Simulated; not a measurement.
# Th2Br8, PBE: a self-consistent calculation at fixed positions

Program: an electronic-structure code (development build), plane waves with its own PAW datasets. The cell is strained, with displaced atoms. It was generated, and needn't be a real material.

## Input

Lengths are in Å, energies in eV and positions fractional. Keys for the starting density, mixing and convergence are left out.

```yaml
crystal:
  lattice:
    - [-4.342698, 4.452315, 3.928483]
    - [4.584295, -4.247416, 3.969643]
    - [4.437652, 4.34237, -3.698677]
  atoms:
    - { symbol: Th, position: [0.122601, 0.872812, 0.278488] }
    - { symbol: Th, position: [0.875776, 0.130486, 0.751582] }
    - { symbol: Br, position: [0.34477, 0.812082, 0.552484] }
    - { symbol: Br, position: [0.807442, 0.746643, 0.426058] }
    - { symbol: Br, position: [0.721595, 0.817459, 0.930044] }
    - { symbol: Br, position: [0.785244, 0.339447, 0.058006] }
    - { symbol: Br, position: [0.639542, 0.202921, 0.414986] }
    - { symbol: Br, position: [0.196684, 0.609978, 0.924425] }
    - { symbol: Br, position: [0.25084, 0.17125, 0.014807] }
    - { symbol: Br, position: [0.194435, 0.287822, 0.543472] }
kpoints:
  mp_grid: { grid: [3, 3, 3], shift: [0.5, 0.0, 0.5] }
magnetization:
  spin_polarized: false
scf:
  occupations: { method: fermi_dirac }
  lower_state_search: "off"
hamiltonian:
  pseudopotentials: { kind: paw }
  xc: pbe
basis:
  ecutwfc: 420
```

## Result

- Free energy: -48748.6488 eV per cell, -4874.8649 eV per atom (its zero depends on the PAW datasets)
- Energy extrapolated to zero smearing: -48748.6488 eV per cell
- Valence electrons: 80
- k-points at the start of the run: 14
- Spin: not polarised

Electrons near each atom are the smooth valence density's integral over a sphere (radii in Å: Th 1.40, Br 1.40). The spheres may overlap, only waves up to 11 Å⁻¹ are summed, and the values aren't ionic charges.

| Atom | Electrons |
|---|---|
| Th 1 | 8.58 |
| Th 2 | 8.52 |
| Br 3 | 6.30 |
| Br 4 | 6.19 |
| Br 5 | 6.13 |
| Br 6 | 6.14 |
| Br 7 | 6.12 |
| Br 8 | 6.11 |
| Br 9 | 6.15 |
| Br 10 | 6.11 |

Long-wave Fourier components of the smooth valence density, as its integral over the cell times exp(-iG·r), in electrons:

| h k l | d, Å | Re | Im |
|---|---|---|---|
| 0 0 1 | 6.350 | -1.02 | 0.57 |
| 1 -1 0 | 6.230 | -1.58 | 1.55 |
| 0 1 0 | 6.115 | 11.9 | -1.29 |
| 1 0 0 | 6.021 | 11.5 | -0.19 |
| 1 0 -1 | 5.763 | 5.96 | 1.46 |
| 0 1 -1 | 5.722 | -10.5 | -1.91 |
| 1 -1 -1 | 4.504 | 19.4 | 1.34 |
| 1 -1 1 | 4.392 | -18.3 | 2.67 |
| 1 1 -1 | 3.940 | -1.54 | 0.59 |
| 0 1 1 | 3.712 | -0.15 | -2.36 |
| 1 0 1 | 3.660 | 1.10 | 1.73 |
| 1 -2 0 | 3.594 | 0.94 | -2.81 |
| 2 -1 0 | 3.537 | 1.05 | 0.62 |
| 2 -1 -1 | 3.509 | -1.57 | 0.46 |

This state isn't known to be the ground state.
